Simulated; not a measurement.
# Mn3Rh3Sb3, a composed functional: a self-consistent calculation at fixed positions

Program: an electronic-structure code (development build), plane waves with its own PAW datasets. The cell is a known structure type with other elements put in, then strained and with its atoms displaced. It was generated, and needn't be a real material.

## Input

Lengths are in Å, energies in eV and positions fractional. Keys for the starting density, mixing and convergence are left out.

```yaml
crystal:
  lattice:
    - [6.621901, 0.016771, 0.043271]
    - [-3.296426, 5.971644, -0.035766]
    - [0.024793, -0.009349, 3.94468]
  atoms:
    - { symbol: Mn, position: [0.54817, 0.970588, 0.491975] }
    - { symbol: Mn, position: [0.432324, 0.467752, 0.43984] }
    - { symbol: Mn, position: [0.005251, 0.581899, 0.520599] }
    - { symbol: Rh, position: [0.247167, 0.02947, 0.010211] }
    - { symbol: Rh, position: [0.755227, 0.76829, 0.006333] }
    - { symbol: Rh, position: [0.980044, 0.218042, 0.984468] }
    - { symbol: Sb, position: [0.994763, 0.971073, 0.520636] }
    - { symbol: Sb, position: [0.344784, 0.667864, 0.046726] }
    - { symbol: Sb, position: [0.6418, 0.290705, 0.026981] }
kpoints:
  mp_grid: { grid: [3, 3, 5], shift: [0.5, 0.5, 0.0] }
magnetization:
  spin_polarized: false
scf:
  occupations: { method: fermi_dirac }
  lower_state_search: "off"
hamiltonian:
  pseudopotentials: { kind: paw }
  xc: { exchange: { pbe: 0.48, rpw86: 0.52 }, correlation: pbesol }
basis:
  ecutwfc: 420
```

## Result

- Free energy: -50605.4845 eV per cell, -5622.8316 eV per atom (its zero depends on the PAW datasets)
- Energy extrapolated to zero smearing: -50605.1738 eV per cell
- Valence electrons: 141
- k-points at the start of the run: 23
- Spin: not polarised

Electrons near each atom are the smooth valence density's integral over a sphere (radii in Å: Mn 1.40, Rh 1.40, Sb 1.40). The spheres may overlap, only waves up to 11 Å⁻¹ are summed, and the values aren't ionic charges.

| Atom | Electrons |
|---|---|
| Mn 1 | 14.34 |
| Mn 2 | 14.39 |
| Mn 3 | 14.15 |
| Rh 4 | 16.65 |
| Rh 5 | 16.56 |
| Rh 6 | 16.41 |
| Sb 7 | 13.65 |
| Sb 8 | 13.48 |
| Sb 9 | 13.40 |

Long-wave Fourier components of the smooth valence density, as its integral over the cell times exp(-iG·r), in electrons:

| h k l | d, Å | Re | Im |
|---|---|---|---|
| 0 1 0 | 5.980 | 10.8 | 4.93 |
| 1 0 0 | 5.805 | 1.47 | -0.35 |
| 1 -1 0 | 5.781 | 7.69 | 3.83 |
| 0 0 1 | 3.944 | 13.9 | -7.16 |
| 1 1 0 | 3.423 | 6.72 | -2.14 |
| 1 -2 0 | 3.408 | 9.59 | -10.6 |
| 2 -1 0 | 3.311 | 5.07 | -0.63 |
| 0 1 -1 | 3.300 | 6.82 | -14.9 |
| 0 1 1 | 3.285 | 8.11 | -5.50 |
| 1 -1 1 | 3.279 | 6.52 | -1.13 |
| 1 0 1 | 3.276 | -2.61 | 12.8 |
| 1 0 -1 | 3.249 | 3.35 | -8.36 |
| 1 -1 -1 | 3.238 | 3.72 | 2.62 |
| 0 2 0 | 2.990 | 10.3 | -6.85 |

This state isn't known to be the ground state.
